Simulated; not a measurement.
# CsCu, a composed functional: a self-consistent calculation at fixed positions

Program: an electronic-structure code (development build), plane waves with its own PAW datasets. The cell is a known structure type with other elements put in, at an estimated volume. It was generated, and needn't be a real material.

## Input

Lengths are in Å, energies in eV and positions fractional. Keys for the starting density, mixing and convergence are left out.

```yaml
crystal:
  lattice:
    - [0.0, 3.31439, 3.31439]
    - [3.31439, 0.0, 3.31439]
    - [3.31439, 3.31439, 0.0]
  atoms:
    - { symbol: Cs, position: [0.0, 0.0, 0.0] }
    - { symbol: Cu, position: [0.5, 0.5, 0.5] }
kpoints:
  mp_grid: { grid: [5, 5, 5], shift: [0.0, 0.0, 0.0] }
magnetization:
  spin_polarized: false
scf:
  occupations: { method: cold, width: 0.0132 }
  lower_state_search: "off"
hamiltonian:
  pseudopotentials: { kind: paw }
  xc: { exchange: r2scan, correlation: pbe }
basis:
  ecutwfc: 500
```

## Result

- Free energy: -12314.3011 eV per cell, -6157.1506 eV per atom (its zero depends on the PAW datasets)
- Energy extrapolated to zero smearing: -12314.3011 eV per cell
- Valence electrons: 28
- k-points at the start of the run: 10
- Spin: not polarised

Electrons near each atom are the smooth valence density's integral over a sphere (radii in Å: Cs 1.40, Cu 1.40). The spheres may overlap, only waves up to 11 Å⁻¹ are summed, and the values aren't ionic charges.

| Atom | Electrons |
|---|---|
| Cs 1 | 6.66 |
| Cu 2 | 18.26 |

Long-wave Fourier components of the smooth valence density, as its integral over the cell times exp(-iG·r), in electrons:

| h k l | d, Å | Re | Im |
|---|---|---|---|
| 0 0 1 | 3.827 | -11.7 | 0.00 |
| 0 1 0 | 3.827 | -11.7 | 0.00 |
| 1 0 0 | 3.827 | -11.7 | 0.00 |
| 1 1 1 | 3.827 | -11.7 | 0.00 |
| 0 1 1 | 3.314 | 18.9 | 0.00 |
| 1 0 1 | 3.314 | 18.9 | 0.00 |
| 1 1 0 | 3.314 | 18.9 | 0.00 |
| 0 1 -1 | 2.344 | 14.3 | 0.00 |
| 1 0 -1 | 2.344 | 14.3 | 0.00 |
| 1 1 2 | 2.344 | 14.3 | 0.00 |
| 1 2 1 | 2.344 | 14.3 | 0.00 |
| 1 -1 0 | 2.344 | 14.3 | 0.00 |
| 2 1 1 | 2.344 | 14.3 | 0.00 |
| 0 1 2 | 1.999 | -10.8 | 0.00 |

This state isn't known to be the ground state.
